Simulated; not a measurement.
# Cs2Cl4Ag2, PBE: a self-consistent calculation at fixed positions

Program: an electronic-structure code (development build), plane waves with its own PAW datasets. The cell is a known structure type with other elements put in, then strained and with its atoms displaced. It was generated, and needn't be a real material.

## Input

Lengths are in Å, energies in eV and positions fractional. Keys for the starting density, mixing and convergence are left out.

```yaml
crystal:
  lattice:
    - [4.620366, 0.001594, 0.00323]
    - [2.307599, -7.527669, 0.01021]
    - [-0.005108, 0.008384, -7.315695]
  atoms:
    - { symbol: Cs, position: [0.393216, 0.211526, 0.255918] }
    - { symbol: Cs, position: [0.608259, 0.793619, 0.757865] }
    - { symbol: Cl, position: [0.290146, 0.405584, 0.753527] }
    - { symbol: Cl, position: [0.71368, 0.590055, 0.253378] }
    - { symbol: Ag, position: [0.875698, 0.241164, 0.748014] }
    - { symbol: Ag, position: [0.106179, 0.778907, 0.255257] }
    - { symbol: Cl, position: [0.996095, 0.998584, 0.503131] }
    - { symbol: Cl, position: [0.997597, 0.003228, 0.003894] }
kpoints:
  mp_grid: { grid: [4, 3, 3], shift: [0.0, 0.0, 0.5] }
magnetization:
  spin_polarized: false
scf:
  occupations: { method: fermi_dirac }
  lower_state_search: "off"
hamiltonian:
  pseudopotentials: { kind: paw }
  xc: pbe
basis:
  ecutwfc: 420
```

## Result

- Free energy: -30850.2248 eV per cell, -3856.2781 eV per atom (its zero depends on the PAW datasets)
- Energy extrapolated to zero smearing: -30850.2248 eV per cell
- Valence electrons: 84
- k-points at the start of the run: 19
- Spin: not polarised

Electrons near each atom are the smooth valence density's integral over a sphere (radii in Å: Cs 1.40, Cl 1.28, Ag 1.40). The spheres may overlap, only waves up to 11 Å⁻¹ are summed, and the values aren't ionic charges.

| Atom | Electrons |
|---|---|
| Cs 1 | 6.70 |
| Cs 2 | 6.70 |
| Cl 3 | 6.18 |
| Cl 4 | 6.17 |
| Ag 5 | 17.94 |
| Ag 6 | 17.97 |
| Cl 7 | 6.29 |
| Cl 8 | 6.28 |

Long-wave Fourier components of the smooth valence density, as its integral over the cell times exp(-iG·r), in electrons:

| h k l | d, Å | Re | Im |
|---|---|---|---|
| 0 1 0 | 7.528 | 9.91 | -0.54 |
| 0 0 1 | 7.316 | -0.70 | -0.05 |
| 0 1 -1 | 5.253 | -27.1 | 1.66 |
| 0 1 1 | 5.241 | 27.0 | -1.92 |
| 1 0 0 | 4.418 | 23.0 | 1.61 |
| 1 1 0 | 4.416 | 21.7 | 0.16 |
| 1 1 -1 | 3.784 | -16.3 | -0.16 |
| 1 0 -1 | 3.783 | 15.1 | 1.36 |
| 1 0 1 | 3.781 | -16.2 | -1.02 |
| 1 1 1 | 3.777 | 15.2 | -0.66 |
| 0 2 0 | 3.764 | -22.5 | 3.78 |
| 0 0 2 | 3.658 | -36.7 | 1.30 |
| 1 -1 0 | 3.401 | 1.95 | -1.78 |
| 1 2 0 | 3.398 | 2.04 | 1.16 |

This state isn't known to be the ground state.
